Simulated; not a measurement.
# SbTe4SnRb2, a composed functional: a self-consistent calculation at fixed positions

Program: an electronic-structure code (development build), plane waves with its own PAW datasets. The cell is a known structure type with other elements put in, then strained and with its atoms displaced. It was generated, and needn't be a real material.

## Input

Lengths are in Å, energies in eV and positions fractional. Keys for the starting density, mixing and convergence are left out.

```yaml
crystal:
  lattice:
    - [-4.3164, 4.45708, 3.538698]
    - [4.39358, -4.477184, 3.654676]
    - [4.262209, 4.422993, -3.562665]
  atoms:
    - { symbol: Sb, position: [0.990154, 0.989446, 0.005368] }
    - { symbol: Te, position: [0.433923, 0.430172, 0.339422] }
    - { symbol: Te, position: [0.579173, 0.912467, 0.991064] }
    - { symbol: Te, position: [0.096797, 0.089009, 0.64962] }
    - { symbol: Te, position: [0.895019, 0.553327, 0.988534] }
    - { symbol: Sn, position: [0.495701, 0.502798, 0.000355] }
    - { symbol: Rb, position: [0.998597, 0.482631, 0.498958] }
    - { symbol: Rb, position: [0.497369, 0.992334, 0.493444] }
kpoints:
  mp_grid: { grid: [2, 2, 2], shift: [0, 0, 0] }
magnetization:
  spin_polarized: false
scf:
  occupations: { method: fermi_dirac, width: 0.0124 }
hamiltonian:
  pseudopotentials: { kind: paw }
  xc: { exchange: pbe, correlation: pbe, exx: { coeff: 0.233 } }
basis:
  ecutwfc: 420
```

## Result

The hybrid ran on the mesh above. Its free energy and density were then corrected to a 3×3×3 mesh, by adding the change that a PBE run showed between the two meshes.

- Free energy: -46990.1887 eV per cell, -5873.7736 eV per atom (its zero depends on the PAW datasets)
- Valence electrons: 111
- k-points at the start of the run: 8
- Spin: not polarised

Electrons near each atom are the smooth valence density's integral over a sphere (radii in Å: Sb 1.40, Te 1.40, Sn 1.40, Rb 1.40). The spheres may overlap, only waves up to 11 Å⁻¹ are summed, and the values aren't ionic charges.

| Atom | Electrons |
|---|---|
| Sb 1 | 13.08 |
| Te 2 | 14.17 |
| Te 3 | 14.22 |
| Te 4 | 14.14 |
| Te 5 | 14.19 |
| Sn 6 | 12.35 |
| Rb 7 | 7.48 |
| Rb 8 | 7.48 |

Long-wave Fourier components of the smooth valence density, as its integral over the cell times exp(-iG·r), in electrons:

| h k l | d, Å | Re | Im |
|---|---|---|---|
| 1 -1 0 | 6.236 | 23.8 | 0.77 |
| 0 0 1 | 6.160 | 22.5 | 0.45 |
| 0 1 -1 | 5.603 | -0.92 | 1.50 |
| 0 1 0 | 5.590 | -1.14 | -0.81 |
| 1 0 0 | 5.574 | -1.57 | 1.97 |
| 1 0 -1 | 5.474 | -0.96 | 3.27 |
| 1 -1 1 | 4.440 | 7.56 | -0.98 |
| 1 -1 -1 | 4.327 | 6.62 | 1.86 |
| 1 1 -1 | 3.596 | -13.3 | 3.87 |
| 1 -2 1 | 3.497 | 1.73 | 30.3 |
| 1 -2 0 | 3.466 | 3.24 | 28.8 |
| 1 0 1 | 3.456 | 0.35 | 32.8 |
| 2 -1 0 | 3.454 | 0.55 | -31.3 |
| 0 1 -2 | 3.442 | 3.57 | 30.9 |

This state isn't known to be the ground state.
